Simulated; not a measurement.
# SiCs2F6, PBE: a self-consistent calculation at fixed positions

Program: an electronic-structure code (development build), plane waves with its own PAW datasets. The cell matches entry 1010285 of the Crystallography Open Database, at 0.995 times its volume per atom.

## Input

Lengths are in Å, energies in eV and positions fractional. Keys for the starting density, mixing and convergence are left out.

```yaml
crystal:
  lattice:
    - [0.0, 4.438081, 4.438081]
    - [4.438081, 0.0, 4.438081]
    - [4.438081, 4.438081, 0.0]
  atoms:
    - { symbol: Si, position: [0.0, 0.0, 0.0] }
    - { symbol: Cs, position: [0.25, 0.25, 0.25] }
    - { symbol: Cs, position: [0.75, 0.75, 0.75] }
    - { symbol: F, position: [0.79, 0.21, 0.21] }
    - { symbol: F, position: [0.21, 0.79, 0.21] }
    - { symbol: F, position: [0.21, 0.79, 0.79] }
    - { symbol: F, position: [0.79, 0.21, 0.79] }
    - { symbol: F, position: [0.21, 0.21, 0.79] }
    - { symbol: F, position: [0.79, 0.79, 0.21] }
kpoints:
  mp_grid: { grid: [4, 4, 4], shift: [0.0, 0.0, 0.0] }
magnetization:
  spin_polarized: false
scf:
  occupations: { method: fermi_dirac }
  lower_state_search: "off"
hamiltonian:
  pseudopotentials: { kind: paw }
  xc: pbe
basis:
  ecutwfc: 420
```

## Result

- Free energy: -16838.0053 eV per cell, -1870.8895 eV per atom (its zero depends on the PAW datasets)
- Energy extrapolated to zero smearing: -16838.0053 eV per cell
- Valence electrons: 64
- k-points at the start of the run: 8
- Spin: not polarised

Electrons near each atom are the smooth valence density's integral over a sphere (radii in Å: Si 1.40, Cs 1.40, F 0.96). The spheres may overlap, only waves up to 11 Å⁻¹ are summed, and the values aren't ionic charges.

| Atom | Electrons |
|---|---|
| Si 1 | 4.75 |
| Cs 2 | 6.70 |
| Cs 3 | 6.70 |
| F 4 | 6.70 |
| F 5 | 6.70 |
| F 6 | 6.70 |
| F 7 | 6.70 |
| F 8 | 6.70 |
| F 9 | 6.70 |

Long-wave Fourier components of the smooth valence density, as its integral over the cell times exp(-iG·r), in electrons:

| h k l | d, Å | Re | Im |
|---|---|---|---|
| 0 1 0 | 5.125 | 11.9 | 0.00 |
| 1 0 0 | 5.125 | 11.9 | 0.00 |
| 1 1 1 | 5.125 | 11.9 | 0.00 |
| 0 0 1 | 5.125 | 11.9 | 0.00 |
| 0 1 1 | 4.438 | 5.58 | 0.00 |
| 1 0 1 | 4.438 | 5.58 | 0.00 |
| 1 1 0 | 4.438 | 5.58 | 0.00 |
| 0 1 -1 | 3.138 | -0.99 | 0.00 |
| 1 0 -1 | 3.138 | -0.99 | 0.00 |
| 1 1 2 | 3.138 | -0.99 | 0.00 |
| 1 2 1 | 3.138 | -0.99 | 0.00 |
| 1 -1 0 | 3.138 | -0.99 | 0.00 |
| 2 1 1 | 3.138 | -0.99 | 0.00 |
| 1 2 0 | 2.676 | -1.42 | 0.00 |

This state isn't known to be the ground state.
